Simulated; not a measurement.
# KAlS2O8, r2SCAN: a self-consistent calculation at fixed positions

Program: an electronic-structure code (development build), plane waves with its own PAW datasets. The cell is strained, with displaced atoms. It was generated, and needn't be a real material.

## Input

Lengths are in Å, energies in eV and positions fractional. Keys for the starting density, mixing and convergence are left out.

```yaml
crystal:
  lattice:
    - [4.676819, 0.013261, -0.037456]
    - [-2.326925, 4.029898, 0.045551]
    - [-0.063355, 0.052389, 7.868688]
  atoms:
    - { symbol: K, position: [0.925505, 0.939266, 0.003423] }
    - { symbol: Al, position: [0.019533, 0.970159, 0.490516] }
    - { symbol: S, position: [0.319165, 0.684395, 0.229067] }
    - { symbol: S, position: [0.727225, 0.328977, 0.793673] }
    - { symbol: O, position: [0.321562, 0.678019, 0.01679] }
    - { symbol: O, position: [0.671599, 0.306755, 0.990386] }
    - { symbol: O, position: [0.292975, 0.287329, 0.317133] }
    - { symbol: O, position: [0.631608, 0.965832, 0.319678] }
    - { symbol: O, position: [0.982852, 0.671102, 0.310707] }
    - { symbol: O, position: [0.376197, 0.358758, 0.682154] }
    - { symbol: O, position: [0.989092, 0.653166, 0.648175] }
    - { symbol: O, position: [0.714375, 0.978532, 0.695642] }
kpoints:
  mp_grid: { grid: [5, 5, 3], shift: [0.0, 0.5, 0.5] }
magnetization:
  spin_polarized: false
scf:
  occupations: { method: fermi_dirac }
  lower_state_search: "off"
hamiltonian:
  pseudopotentials: { kind: paw }
  xc: r2scan
basis:
  ecutwfc: 500
```

## Result

- Free energy: -8434.0832 eV per cell, -702.8403 eV per atom (its zero depends on the PAW datasets)
- Energy extrapolated to zero smearing: -8434.0791 eV per cell
- Valence electrons: 72
- k-points at the start of the run: 38
- Spin: not polarised

Electrons near each atom are the smooth valence density's integral over a sphere (radii in Å: K 1.40, Al 1.40, S 1.32, O 0.95). The spheres may overlap, only waves up to 11 Å⁻¹ are summed, and the values aren't ionic charges.

| Atom | Electrons |
|---|---|
| K 1 | 7.97 |
| Al 2 | 2.48 |
| S 3 | 6.96 |
| S 4 | 6.44 |
| O 5 | 5.63 |
| O 6 | 5.73 |
| O 7 | 5.59 |
| O 8 | 5.78 |
| O 9 | 5.72 |
| O 10 | 5.48 |
| O 11 | 5.67 |
| O 12 | 5.55 |

Long-wave Fourier components of the smooth valence density, as the integral over the cell of the density times exp(-iG·r), in electrons:

| h k l | d, Å | Re | Im |
|---|---|---|---|
| 0 0 1 | 7.867 | 4.62 | -1.15 |
| 1 0 0 | 4.057 | 0.57 | 3.94 |
| 0 1 0 | 4.036 | 0.01 | 3.88 |
| 1 -1 0 | 4.036 | -1.55 | 0.51 |
| 0 0 2 | 3.934 | -8.04 | -0.56 |
| 1 -1 -1 | 3.622 | -5.69 | 0.75 |
| 1 0 -1 | 3.616 | 7.13 | 2.85 |
| 0 1 1 | 3.611 | 7.21 | -1.41 |
| 1 0 1 | 3.595 | -9.21 | 3.03 |
| 0 1 -1 | 3.572 | -4.78 | 2.21 |
| 1 -1 1 | 3.562 | 0.64 | 2.92 |
| 1 -1 -2 | 2.846 | -0.91 | -0.52 |
| 0 1 2 | 2.836 | 5.32 | 4.07 |
| 1 0 -2 | 2.834 | 4.42 | 2.61 |

This state isn't known to be the ground state.
